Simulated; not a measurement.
# MnTaBa2O6, r2SCAN: a self-consistent calculation at fixed positions

Program: an electronic-structure code (development build), plane waves with its own PAW datasets. The cell is a known structure type with other elements put in, at an estimated volume. It was generated, and needn't be a real material.

## Input

Lengths are in Å, energies in eV and positions fractional. Keys for the starting density, mixing and convergence are left out.

```yaml
crystal:
  lattice:
    - [0.0, 4.01628321, 4.01628321]
    - [4.01628321, 0.0, 4.01628321]
    - [4.01628321, 4.01628321, 0.0]
  atoms:
    - { symbol: Mn, position: [0.0, 0.0, 0.0], spin: 4.0 }
    - { symbol: Ta, position: [0.5, 0.5, 0.5] }
    - { symbol: Ba, position: [0.25, 0.25, 0.25] }
    - { symbol: Ba, position: [0.75, 0.75, 0.75] }
    - { symbol: O, position: [0.747741493, 0.252258507, 0.252258507] }
    - { symbol: O, position: [0.252258507, 0.747741493, 0.747741493] }
    - { symbol: O, position: [0.252258507, 0.747741493, 0.252258507] }
    - { symbol: O, position: [0.747741493, 0.252258507, 0.747741493] }
    - { symbol: O, position: [0.252258507, 0.252258507, 0.747741493] }
    - { symbol: O, position: [0.747741493, 0.747741493, 0.252258507] }
kpoints:
  mp_grid: { grid: [4, 4, 4], shift: [0.0, 0.0, 0.0] }
magnetization:
  spin_polarized: true
scf:
  occupations: { method: gaussian, width: 0.0772 }
hamiltonian:
  pseudopotentials: { kind: paw }
  xc: r2scan
basis:
  ecutwfc: 500
```

## Result

- Free energy: -29203.0765 eV per cell, -2920.3076 eV per atom (its zero depends on the PAW datasets)
- Energy extrapolated to zero smearing: -29203.0673 eV per cell
- Valence electrons: 84
- k-points at the start of the run: 8
- Spin: collinear
- Total spin moment of the cell: about 4.0 μB

Electrons near each atom are the smooth valence density's integral over a sphere (radii in Å: Mn 1.40, Ta 1.40, Ba 1.40, O 0.95). The spheres may overlap, only waves up to 11 Å⁻¹ are summed, and the values aren't ionic charges. The spin moments are the program's own, from other spheres that don't overlap.

| Atom | Electrons | Spin moment, μB |
|---|---|---|
| Mn 1 | 14.76 | 3.42 |
| Ta 2 | 11.91 | 0.03 |
| Ba 3 | 7.43 | 0.00 |
| Ba 4 | 7.43 | 0.00 |
| O 5 | 5.78 | 0.01 |
| O 6 | 5.78 | 0.01 |
| O 7 | 5.78 | 0.01 |
| O 8 | 5.78 | 0.01 |
| O 9 | 5.78 | 0.01 |
| O 10 | 5.78 | 0.01 |

Long-wave Fourier components of the smooth valence density, as its integral over the cell times exp(-iG·r), in electrons:

| h k l | d, Å | Re | Im |
|---|---|---|---|
| 0 0 1 | 4.638 | 2.70 | 0.00 |
| 0 1 0 | 4.638 | 2.70 | 0.00 |
| 1 0 0 | 4.638 | 2.70 | 0.00 |
| 1 1 1 | 4.638 | 2.70 | 0.00 |
| 0 1 1 | 4.016 | 20.0 | 0.00 |
| 1 0 1 | 4.016 | 20.0 | 0.00 |
| 1 1 0 | 4.016 | 20.0 | 0.00 |
| 0 1 -1 | 2.840 | 13.3 | 0.00 |
| 1 0 -1 | 2.840 | 13.3 | 0.00 |
| 1 1 2 | 2.840 | 13.3 | 0.00 |
| 1 -1 0 | 2.840 | 13.3 | 0.00 |
| 1 2 1 | 2.840 | 13.3 | 0.00 |
| 2 1 1 | 2.840 | 13.3 | 0.00 |
| 1 1 -1 | 2.422 | 4.12 | 0.00 |

This state isn't known to be the ground state.
